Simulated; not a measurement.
# Cu2Sc2O4, r2SCAN +U: a self-consistent calculation at fixed positions

Program: an electronic-structure code (development build), plane waves with its own PAW datasets. The cell matches entry 4000164 of the Crystallography Open Database, at 1.031 times its volume per atom.

## Input

Lengths are in Å, energies in eV and positions fractional. Keys for the starting density, mixing and convergence are left out.

```yaml
crystal:
  lattice:
    - [3.26017055, 0.0, 0.0]
    - [-1.63008527, 2.82339355, 0.0]
    - [0.0, 0.0, 11.52852872]
  atoms:
    - { symbol: Cu, position: [0.3333, 0.6667, 0.25] }
    - { symbol: Cu, position: [0.6666, 0.3333, 0.75] }
    - { symbol: Sc, position: [0.0, 0.0, 0.0] }
    - { symbol: Sc, position: [0.0, 0.0, 0.5] }
    - { symbol: O, position: [0.3333, 0.6667, 0.08969] }
    - { symbol: O, position: [0.6666, 0.3333, 0.58969] }
    - { symbol: O, position: [0.3333, 0.6667, 0.41031] }
    - { symbol: O, position: [0.6667, 0.3334, 0.91031] }
kpoints:
  mp_grid: { grid: [6, 6, 2], shift: [0.0, 0.0, 0.5] }
magnetization:
  spin_polarized: true
scf:
  occupations: { method: gaussian, width: 0.0173 }
hamiltonian:
  pseudopotentials: { kind: paw }
  xc: r2scan
  hubbard:
    projectors: all-electron-ortho-atomic
    sites: [{ species: Cu, l: d, u_eff: 5.64 }]
total_charge: 1
basis:
  ecutwfc: 500
```

## Result

- Free energy: -19834.7833 eV per cell, -2479.3479 eV per atom (its zero depends on the PAW datasets)
- Energy extrapolated to zero smearing: -19834.7830 eV per cell
- Valence electrons: 83
- k-points at the start of the run: 36
- Spin: collinear
- Total spin moment of the cell: about 1.0 μB

Electrons near each atom are the smooth valence density's integral over a sphere (radii in Å: Cu 1.40, Sc 1.40, O 0.95). The spheres may overlap, only waves up to 11 Å⁻¹ are summed, and the values aren't ionic charges. The spin moments are the program's own, from other spheres that don't overlap.

| Atom | Electrons | Spin moment, μB |
|---|---|---|
| Cu 1 | 18.72 | 0.44 |
| Cu 2 | 18.72 | 0.44 |
| Sc 3 | 9.72 | 0.00 |
| Sc 4 | 9.72 | 0.00 |
| O 5 | 5.74 | 0.02 |
| O 6 | 5.74 | 0.02 |
| O 7 | 5.74 | 0.02 |
| O 8 | 5.74 | 0.02 |

Long-wave Fourier components of the smooth valence density, as its integral over the cell times exp(-iG·r), in electrons:

| h k l | d, Å | Re | Im |
|---|---|---|---|
| 0 0 2 | 5.764 | -6.95 | 0.00 |
| 0 0 4 | 2.882 | 29.3 | 0.00 |
| 0 1 0 | 2.823 | -11.0 | 0.00 |
| 1 0 0 | 2.823 | -11.0 | -0.01 |
| 1 -1 0 | 2.823 | -11.0 | -0.01 |
| 0 1 1 | 2.742 | 31.9 | 0.00 |
| 0 1 -1 | 2.742 | -31.9 | 0.00 |
| 1 0 1 | 2.742 | -31.9 | -0.01 |
| 1 0 -1 | 2.742 | 31.9 | 0.01 |
| 1 -1 1 | 2.742 | 31.9 | 0.01 |
| 1 -1 -1 | 2.742 | -31.9 | -0.01 |
| 0 1 2 | 2.536 | 20.6 | 0.00 |
| 0 1 -2 | 2.536 | 20.6 | 0.00 |
| 1 0 2 | 2.536 | 20.6 | 0.01 |

This state isn't known to be the ground state.
